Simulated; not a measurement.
# F8Ti2K4, PBE: a self-consistent calculation at fixed positions

Program: an electronic-structure code (development build), plane waves with its own PAW datasets. The cell is a known structure type with other elements put in, then strained and with its atoms displaced. It was generated, and needn't be a real material.

## Input

Lengths are in Å, energies in eV and positions fractional. Keys for the starting density, mixing and convergence are left out.

```yaml
crystal:
  lattice:
    - [0.050788, 6.465379, 0.161203]
    - [6.413269, -3.181153, -0.007739]
    - [3.359559, -0.151949, -6.932212]
  atoms:
    - { symbol: F, position: [0.33018, 0.664324, 0.629205] }
    - { symbol: F, position: [0.670215, 0.330655, 0.373471] }
    - { symbol: Ti, position: [0.174939, 0.355988, 0.75827] }
    - { symbol: Ti, position: [0.82039, 0.654914, 0.220385] }
    - { symbol: F, position: [0.084156, 0.167224, 0.650561] }
    - { symbol: F, position: [0.931946, 0.846193, 0.351323] }
    - { symbol: F, position: [0.382168, 0.28709, 0.928006] }
    - { symbol: F, position: [0.09704, 0.706804, 0.069355] }
    - { symbol: F, position: [0.630568, 0.725329, 0.079532] }
    - { symbol: F, position: [0.9021, 0.288006, 0.921321] }
    - { symbol: K, position: [0.854555, 0.693957, 0.740313] }
    - { symbol: K, position: [0.142413, 0.306116, 0.26092] }
    - { symbol: K, position: [0.505101, 0.023767, 0.75927] }
    - { symbol: K, position: [0.489627, 0.969402, 0.242671] }
kpoints:
  mp_grid: { grid: [3, 3, 3], shift: [0.5, 0.0, 0.0] }
magnetization:
  spin_polarized: false
scf:
  occupations: { method: fermi_dirac }
  lower_state_search: "off"
hamiltonian:
  pseudopotentials: { kind: paw }
  xc: pbe
basis:
  ecutwfc: 420
```

## Result

- Free energy: -17630.2588 eV per cell, -1259.3042 eV per atom (its zero depends on the PAW datasets)
- Energy extrapolated to zero smearing: -17630.0072 eV per cell
- Valence electrons: 116
- k-points at the start of the run: 14
- Spin: not polarised

Electrons near each atom are the smooth valence density's integral over a sphere (radii in Å: F 0.96, Ti 1.40, K 1.40). The spheres may overlap, only waves up to 11 Å⁻¹ are summed, and the values aren't ionic charges.

| Atom | Electrons |
|---|---|
| F 1 | 6.74 |
| F 2 | 6.70 |
| Ti 3 | 12.21 |
| Ti 4 | 12.09 |
| F 5 | 6.77 |
| F 6 | 6.71 |
| F 7 | 6.70 |
| F 8 | 6.70 |
| F 9 | 6.79 |
| F 10 | 6.70 |
| K 11 | 7.82 |
| K 12 | 7.82 |
| K 13 | 7.80 |
| K 14 | 7.80 |

Long-wave Fourier components of the smooth valence density, as its integral over the cell times exp(-iG·r), in electrons:

| h k l | d, Å | Re | Im |
|---|---|---|---|
| 0 0 1 | 6.963 | 8.96 | 0.33 |
| 0 1 1 | 5.865 | 12.4 | 0.14 |
| 0 1 0 | 5.823 | -8.17 | 0.31 |
| 1 0 0 | 5.737 | 10.1 | -0.21 |
| 1 -1 0 | 5.564 | 7.82 | 0.66 |
| 1 -1 -1 | 4.990 | 15.6 | -0.25 |
| 1 0 1 | 4.838 | 17.8 | 1.71 |
| 1 0 -1 | 4.107 | -19.5 | 1.18 |
| 1 -1 1 | 3.902 | -17.3 | -1.88 |
| 0 1 2 | 3.782 | 21.6 | 1.57 |
| 0 1 -1 | 3.749 | -20.1 | 2.38 |
| 1 1 1 | 3.563 | -11.8 | 0.19 |
| 1 -2 -1 | 3.535 | -8.65 | 1.74 |
| 0 0 2 | 3.482 | -28.0 | -1.62 |

This state isn't known to be the ground state.
